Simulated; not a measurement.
# Sc2Al2Si2Cl2, r2SCAN: a self-consistent calculation at fixed positions

Program: an electronic-structure code (development build), plane waves with its own PAW datasets. The cell is a known structure type with other elements put in, at an estimated volume. It was generated, and needn't be a real material.

## Input

Lengths are in Å, energies in eV and positions fractional. Keys for the starting density, mixing and convergence are left out.

```yaml
crystal:
  lattice:
    - [1.910599, 3.309248, 0.0]
    - [-1.910599, 3.309248, 0.0]
    - [0.0, -2.206165, 11.767155]
  atoms:
    - { symbol: Sc, position: [0.0, 0.0, 0.0] }
    - { symbol: Sc, position: [0.5, 0.5, 0.5] }
    - { symbol: Al, position: [0.73919, 0.73919, 0.21757] }
    - { symbol: Al, position: [0.26081, 0.26081, 0.78243] }
    - { symbol: Si, position: [0.19972, 0.19972, 0.59916] }
    - { symbol: Si, position: [0.80028, 0.80028, 0.40084] }
    - { symbol: Cl, position: [0.61816, 0.61816, 0.85448] }
    - { symbol: Cl, position: [0.38184, 0.38184, 0.14552] }
kpoints:
  mp_grid: { grid: [6, 6, 2], shift: [0.0, 0.0, 0.0] }
magnetization:
  spin_polarized: false
scf:
  occupations: { method: fermi_dirac, width: 0.0306 }
  lower_state_search: "off"
hamiltonian:
  pseudopotentials: { kind: paw }
  xc: r2scan
basis:
  ecutwfc: 500
```

## Result

- Free energy: -8803.5493 eV per cell, -1100.4437 eV per atom (its zero depends on the PAW datasets)
- Energy extrapolated to zero smearing: -8803.5370 eV per cell
- Valence electrons: 50
- k-points at the start of the run: 26
- Spin: not polarised

Electrons near each atom are the smooth valence density's integral over a sphere (radii in Å: Sc 1.40, Al 1.40, Si 1.40, Cl 1.28). The spheres may overlap, only waves up to 11 Å⁻¹ are summed, and the values aren't ionic charges.

| Atom | Electrons |
|---|---|
| Sc 1 | 9.50 |
| Sc 2 | 10.06 |
| Al 3 | 2.40 |
| Al 4 | 2.40 |
| Si 5 | 3.61 |
| Si 6 | 3.61 |
| Cl 7 | 6.43 |
| Cl 8 | 6.43 |

Long-wave Fourier components of the smooth valence density, as its integral over the cell times exp(-iG·r), in electrons:

| h k l | d, Å | Re | Im |
|---|---|---|---|
| 0 0 1 | 11.767 | 3.06 | 0.00 |
| 0 0 2 | 5.884 | 13.9 | 0.00 |
| 0 0 3 | 3.922 | -8.25 | 0.00 |
| 0 1 0 | 3.295 | -4.96 | 0.00 |
| 1 1 -1 | 3.295 | -4.95 | 0.00 |
| 1 0 0 | 3.295 | -4.96 | 0.00 |
| 0 1 -1 | 3.253 | 10.5 | 0.00 |
| 1 1 0 | 3.253 | 10.5 | 0.00 |
| 1 0 -1 | 3.253 | 10.5 | 0.00 |
| 0 1 1 | 3.099 | 7.76 | 0.00 |
| 1 0 1 | 3.099 | 7.76 | 0.00 |
| 1 1 -2 | 3.099 | 7.78 | 0.00 |
| 0 1 -2 | 2.996 | 7.60 | 0.00 |
| 1 0 -2 | 2.996 | 7.60 | 0.00 |

This state isn't known to be the ground state.
